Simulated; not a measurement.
# CuCl2Ca2O2, r2SCAN: a self-consistent calculation at fixed positions

Program: an electronic-structure code (development build), plane waves with its own PAW datasets. The cell is strained, with displaced atoms. It was generated, and needn't be a real material.

## Input

Lengths are in Å, energies in eV and positions fractional. Keys for the starting density, mixing and convergence are left out.

```yaml
crystal:
  lattice:
    - [0.007183, 3.954876, -0.033388]
    - [3.959194, 0.007183, 0.020387]
    - [1.943573, 2.045906, -7.660718]
  atoms:
    - { symbol: Cu, position: [0.424964, 0.568036, 0.978023] }
    - { symbol: Cl, position: [0.307001, 0.356619, 0.382713] }
    - { symbol: Cl, position: [0.697959, 0.722693, 0.615443] }
    - { symbol: Ca, position: [0.105199, 0.068717, 0.799162] }
    - { symbol: Ca, position: [0.908304, 0.909651, 0.248257] }
    - { symbol: O, position: [0.481075, 0.991441, 0.032488] }
    - { symbol: O, position: [0.964194, 0.555395, 0.980223] }
kpoints:
  mp_grid: { grid: [5, 5, 3], shift: [0.0, 0.5, 0.5] }
magnetization:
  spin_polarized: false
scf:
  occupations: { method: fermi_dirac }
  lower_state_search: "off"
hamiltonian:
  pseudopotentials: { kind: paw }
  xc: r2scan
basis:
  ecutwfc: 500
```

## Result

- Free energy: -13588.3982 eV per cell, -1941.1997 eV per atom (its zero depends on the PAW datasets)
- Energy extrapolated to zero smearing: -13588.3689 eV per cell
- Valence electrons: 65
- k-points at the start of the run: 38
- Spin: not polarised

Electrons near each atom are the smooth valence density's integral over a sphere (radii in Å: Cu 1.40, Cl 1.28, Ca 1.40, O 0.95). The spheres may overlap, only waves up to 11 Å⁻¹ are summed, and the values aren't ionic charges.

| Atom | Electrons |
|---|---|
| Cu 1 | 19.12 |
| Cl 2 | 6.27 |
| Cl 3 | 6.27 |
| Ca 4 | 8.49 |
| Ca 5 | 8.35 |
| O 6 | 5.63 |
| O 7 | 5.70 |

Long-wave Fourier components of the smooth valence density, as the integral over the cell of the density times exp(-iG·r), in electrons:

| h k l | d, Å | Re | Im |
|---|---|---|---|
| 0 0 1 | 7.653 | 22.7 | 1.56 |
| 1 0 1 | 3.845 | -7.63 | -8.59 |
| 0 1 0 | 3.842 | -6.13 | 10.4 |
| 0 0 2 | 3.826 | 14.0 | 7.27 |
| 0 1 1 | 3.823 | -9.76 | 4.93 |
| 1 0 0 | 3.813 | -6.49 | -7.12 |
| 1 0 2 | 3.151 | -10.7 | -4.25 |
| 0 1 -1 | 3.144 | -9.11 | 8.67 |
| 0 1 2 | 3.112 | -16.2 | 1.30 |
| 1 0 -1 | 3.100 | -12.1 | -6.56 |
| 1 1 1 | 2.803 | 21.4 | -0.20 |
| 1 -1 0 | 2.793 | 17.3 | 8.67 |
| 1 -1 1 | 2.640 | -1.54 | 7.99 |
| 1 1 2 | 2.636 | -0.68 | 6.22 |

This state isn't known to be the ground state.
